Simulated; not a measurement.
# Ga2PdCl3, r2SCAN: a self-consistent calculation at fixed positions

Program: an electronic-structure code (development build), plane waves with its own PAW datasets. The cell is a known structure type with other elements put in, at an estimated volume. It was generated, and needn't be a real material.

## Input

Lengths are in Å, energies in eV and positions fractional. Keys for the starting density, mixing and convergence are left out.

```yaml
crystal:
  lattice:
    - [0.0, 0.0, 3.96178]
    - [0.0, -4.213561, 0.0]
    - [6.885764, 2.10678, -1.98089]
  atoms:
    - { symbol: Ga, position: [0.3539, 0.3539, 0.7078] }
    - { symbol: Ga, position: [0.6461, 0.6461, 0.2922] }
    - { symbol: Pd, position: [0.0, 0.0, 0.0] }
    - { symbol: Cl, position: [0.0, 0.5, 0.0] }
    - { symbol: Cl, position: [0.1519, 0.1519, 0.3038] }
    - { symbol: Cl, position: [0.8481, 0.8481, 0.6962] }
kpoints:
  mp_grid: { grid: [5, 5, 3], shift: [0.0, 0.0, 0.5] }
magnetization:
  spin_polarized: false
scf:
  occupations: { method: fermi_dirac }
  lower_state_search: "off"
hamiltonian:
  pseudopotentials: { kind: paw }
  xc: r2scan
total_charge: -1
basis:
  ecutwfc: 500
```

## Result

- Free energy: -17806.0209 eV per cell, -2967.6701 eV per atom (its zero depends on the PAW datasets)
- Energy extrapolated to zero smearing: -17805.9874 eV per cell
- Valence electrons: 66
- k-points at the start of the run: 38
- Spin: not polarised

Electrons near each atom are the smooth valence density's integral over a sphere (radii in Å: Ga 1.40, Pd 1.40, Cl 1.28). The spheres may overlap, only waves up to 11 Å⁻¹ are summed, and the values aren't ionic charges.

| Atom | Electrons |
|---|---|
| Ga 1 | 11.77 |
| Ga 2 | 11.77 |
| Pd 3 | 18.51 |
| Cl 4 | 6.86 |
| Cl 5 | 6.56 |
| Cl 6 | 6.56 |

Long-wave Fourier components of the smooth valence density, as its integral over the cell times exp(-iG·r), in electrons:

| h k l | d, Å | Re | Im |
|---|---|---|---|
| 0 0 1 | 6.886 | 12.3 | 0.00 |
| 0 1 0 | 4.029 | 2.15 | 0.00 |
| 0 1 -1 | 4.029 | 2.15 | 0.00 |
| 1 0 0 | 3.807 | 11.1 | 0.00 |
| 1 0 -1 | 3.807 | 11.1 | 0.00 |
| 0 0 2 | 3.443 | -6.14 | 0.00 |
| 0 1 1 | 3.104 | 18.3 | 0.00 |
| 0 1 -2 | 3.104 | 18.3 | 0.00 |
| 1 0 1 | 2.999 | 25.2 | 0.00 |
| 1 0 -2 | 2.999 | 25.2 | 0.00 |
| 1 1 -1 | 2.886 | 32.4 | 0.00 |
| 1 -1 0 | 2.886 | 32.4 | 0.00 |
| 1 1 -2 | 2.662 | 1.24 | 0.00 |
| 1 -1 1 | 2.662 | 1.24 | 0.00 |

This state isn't known to be the ground state.
